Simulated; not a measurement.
# Si2Al2Sr3, a composed functional: a self-consistent calculation at fixed positions

Program: an electronic-structure code (development build), plane waves with its own PAW datasets. The cell is strained, with displaced atoms. It was generated, and needn't be a real material.

## Input

Lengths are in Å, energies in eV and positions fractional. Keys for the starting density, mixing and convergence are left out.

```yaml
crystal:
  lattice:
    - [0.004041, -0.000508, 4.938683]
    - [4.175334, 0.013785, 0.003409]
    - [2.117807, 9.748186, -2.468637]
  atoms:
    - { symbol: Si, position: [0.3731, 0.635456, 0.72264] }
    - { symbol: Si, position: [0.628826, 0.368221, 0.277357] }
    - { symbol: Al, position: [0.438616, 0.07608, 0.865658] }
    - { symbol: Al, position: [0.571722, 0.928389, 0.133596] }
    - { symbol: Sr, position: [0.003343, 0.508396, 0.997747] }
    - { symbol: Sr, position: [0.188216, 0.815757, 0.367805] }
    - { symbol: Sr, position: [0.811184, 0.191879, 0.629103] }
kpoints:
  mp_grid: { grid: [3, 3, 1], shift: [0, 0, 0] }
magnetization:
  spin_polarized: false
scf:
  occupations: { method: gaussian, width: 0.0226 }
hamiltonian:
  pseudopotentials: { kind: paw }
  xc: { exchange: pbe, correlation: pbe, exx: { coeff: 0.088 } }
basis:
  ecutwfc: 420
```

## Result

The hybrid ran on the mesh above. Its free energy and density were then corrected to a 4×5×2 mesh, by adding the change that a PBE run showed between the two meshes.

- Free energy: -12985.4832 eV per cell, -1855.0690 eV per atom (its zero depends on the PAW datasets)
- Valence electrons: 44
- k-points at the start of the run: 5
- Spin: not polarised

Electrons near each atom are the smooth valence density's integral over a sphere (radii in Å: Si 1.40, Al 1.40, Sr 1.40). The spheres may overlap, only waves up to 11 Å⁻¹ are summed, and the values aren't ionic charges.

| Atom | Electrons |
|---|---|
| Si 1 | 3.22 |
| Si 2 | 3.22 |
| Al 3 | 2.11 |
| Al 4 | 2.11 |
| Sr 5 | 8.01 |
| Sr 6 | 8.01 |
| Sr 7 | 8.01 |

Long-wave Fourier components of the smooth valence density, as its integral over the cell times exp(-iG·r), in electrons:

| h k l | d, Å | Re | Im |
|---|---|---|---|
| 0 0 1 | 9.741 | -0.99 | 0.02 |
| 0 0 2 | 4.870 | 0.70 | 0.18 |
| 1 0 -1 | 4.787 | 6.86 | -0.17 |
| 1 0 0 | 4.787 | 5.68 | -0.02 |
| 0 1 1 | 4.088 | -1.23 | 0.17 |
| 0 1 0 | 4.077 | -2.02 | 0.21 |
| 1 0 -2 | 3.931 | -2.50 | -0.10 |
| 1 0 1 | 3.931 | -2.58 | -0.17 |
| 0 1 2 | 3.523 | -12.1 | 0.14 |
| 0 1 -1 | 3.502 | -12.2 | 0.67 |
| 0 0 3 | 3.247 | 13.4 | 0.44 |
| 1 1 0 | 3.191 | 6.32 | 0.16 |
| 1 -1 -1 | 3.186 | 6.27 | 0.12 |
| 1 0 -3 | 3.059 | 14.1 | -0.55 |

This state isn't known to be the ground state.
